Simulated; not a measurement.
# NaF6P, PBE: a self-consistent calculation at fixed positions

Program: an electronic-structure code (development build), plane waves with its own PAW datasets. The cell is strained, with displaced atoms. It was generated, and needn't be a real material.

## Input

Lengths are in Å, energies in eV and positions fractional. Keys for the starting density, mixing and convergence are left out.

```yaml
crystal:
  lattice:
    - [0.076045, 3.767655, 3.879993]
    - [3.84795, -0.009047, 3.965085]
    - [3.821265, 3.826062, 0.017639]
  atoms:
    - { symbol: Na, position: [0.469156, 0.553593, 0.468013] }
    - { symbol: F, position: [0.812721, 0.170008, 0.16427] }
    - { symbol: F, position: [0.189786, 0.810767, 0.177113] }
    - { symbol: F, position: [0.215681, 0.756795, 0.777672] }
    - { symbol: F, position: [0.786254, 0.213119, 0.833396] }
    - { symbol: F, position: [0.227747, 0.185853, 0.774794] }
    - { symbol: F, position: [0.807436, 0.835292, 0.263118] }
    - { symbol: P, position: [0.024695, 0.985631, 0.01479] }
kpoints:
  mp_grid: { grid: [4, 4, 4], shift: [0.0, 0.0, 0.5] }
magnetization:
  spin_polarized: false
scf:
  occupations: { method: fermi_dirac }
  lower_state_search: "off"
hamiltonian:
  pseudopotentials: { kind: paw }
  xc: pbe
basis:
  ecutwfc: 420
```

## Result

- Free energy: -7084.8067 eV per cell, -885.6008 eV per atom (its zero depends on the PAW datasets)
- Energy extrapolated to zero smearing: -7084.8067 eV per cell
- Valence electrons: 56
- k-points at the start of the run: 32
- Spin: not polarised

Electrons near each atom are the smooth valence density's integral over a sphere (radii in Å: Na 1.40, F 0.96, P 1.39). The spheres may overlap, only waves up to 11 Å⁻¹ are summed, and the values aren't ionic charges.

| Atom | Electrons |
|---|---|
| Na 1 | 8.45 |
| F 2 | 7.32 |
| F 3 | 7.24 |
| F 4 | 6.77 |
| F 5 | 6.92 |
| F 6 | 6.87 |
| F 7 | 7.09 |
| P 8 | 16.60 |

Long-wave Fourier components of the smooth valence density, as its integral over the cell times exp(-iG·r), in electrons:

| h k l | d, Å | Re | Im |
|---|---|---|---|
| 0 1 0 | 4.474 | 8.39 | 2.77 |
| 1 1 1 | 4.462 | 12.5 | -1.89 |
| 0 0 1 | 4.435 | 6.00 | -1.03 |
| 1 0 0 | 4.345 | 5.84 | -2.12 |
| 1 1 0 | 3.912 | 24.6 | 2.15 |
| 1 0 1 | 3.801 | 23.9 | 0.30 |
| 0 1 1 | 3.795 | 22.9 | -8.25 |
| 1 2 1 | 2.761 | 6.25 | -6.05 |
| 0 1 -1 | 2.751 | 0.67 | -2.74 |
| 1 1 2 | 2.704 | 2.01 | -5.66 |
| 2 1 1 | 2.702 | 4.44 | 5.73 |
| 1 0 -1 | 2.688 | -0.18 | 3.17 |
| 1 -1 0 | 2.668 | 0.05 | 4.01 |
| 1 2 0 | 2.373 | -7.98 | 5.44 |

This state isn't known to be the ground state.
